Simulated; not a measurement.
# W2S8Pb2, r2SCAN: a self-consistent calculation at fixed positions

Program: an electronic-structure code (development build), plane waves with its own PAW datasets. The cell is a known structure type with other elements put in, at an estimated volume. It was generated, and needn't be a real material.

## Input

Lengths are in Å, energies in eV and positions fractional. Keys for the starting density, mixing and convergence are left out.

```yaml
crystal:
  lattice:
    - [0.0, 6.51701544, 0.0]
    - [6.51701544, 0.0, 0.0]
    - [3.25850772, 3.25850772, -7.1805659]
  atoms:
    - { symbol: W, position: [0.375, 0.125, 0.75] }
    - { symbol: W, position: [0.625, 0.875, 0.25] }
    - { symbol: S, position: [0.79, 0.61, 0.222] }
    - { symbol: S, position: [0.11, 0.988, 0.722] }
    - { symbol: S, position: [0.488, 0.168, 0.222] }
    - { symbol: S, position: [0.668, 0.29, 0.722] }
    - { symbol: S, position: [0.21, 0.39, 0.778] }
    - { symbol: S, position: [0.89, 0.012, 0.278] }
    - { symbol: S, position: [0.512, 0.832, 0.778] }
    - { symbol: S, position: [0.332, 0.71, 0.278] }
    - { symbol: Pb, position: [0.875, 0.625, 0.75] }
    - { symbol: Pb, position: [0.125, 0.375, 0.25] }
kpoints:
  mp_grid: { grid: [3, 3, 3], shift: [0.0, 0.0, 0.5] }
magnetization:
  spin_polarized: false
scf:
  occupations: { method: fermi_dirac }
  lower_state_search: "off"
hamiltonian:
  pseudopotentials: { kind: paw }
  xc: r2scan
basis:
  ecutwfc: 500
```

## Result

- Free energy: -51875.7241 eV per cell, -4322.9770 eV per atom (its zero depends on the PAW datasets)
- Energy extrapolated to zero smearing: -51875.5516 eV per cell
- Valence electrons: 104
- k-points at the start of the run: 6
- Spin: not polarised

Electrons near each atom are the smooth valence density's integral over a sphere (radii in Å: W 1.40, S 1.32, Pb 1.40). The spheres may overlap, only waves up to 11 Å⁻¹ are summed, and the values aren't ionic charges.

| Atom | Electrons |
|---|---|
| W 1 | 13.47 |
| W 2 | 13.47 |
| S 3 | 5.60 |
| S 4 | 5.60 |
| S 5 | 5.60 |
| S 6 | 5.60 |
| S 7 | 5.60 |
| S 8 | 5.60 |
| S 9 | 5.60 |
| S 10 | 5.60 |
| Pb 11 | 11.89 |
| Pb 12 | 11.89 |

Long-wave Fourier components of the smooth valence density, as its integral over the cell times exp(-iG·r), in electrons:

| h k l | d, Å | Re | Im |
|---|---|---|---|
| 0 1 0 | 5.934 | 4.79 | 0.00 |
| 0 1 1 | 5.934 | 4.79 | 0.00 |
| 1 0 0 | 5.934 | -4.79 | 0.00 |
| 1 0 1 | 5.934 | 4.79 | 0.00 |
| 1 1 0 | 3.878 | -33.7 | 0.00 |
| 1 1 2 | 3.878 | 33.7 | 0.00 |
| 1 -1 1 | 3.878 | 33.7 | 0.00 |
| 1 -1 -1 | 3.878 | -33.7 | 0.00 |
| 0 1 2 | 3.858 | -6.10 | 0.00 |
| 0 1 -1 | 3.858 | -6.10 | 0.00 |
| 1 0 2 | 3.858 | 6.10 | 0.00 |
| 1 0 -1 | 3.858 | -6.10 | 0.00 |
| 0 0 2 | 3.590 | -60.5 | 0.00 |
| 0 2 1 | 3.259 | 16.8 | 0.00 |

This state isn't known to be the ground state.
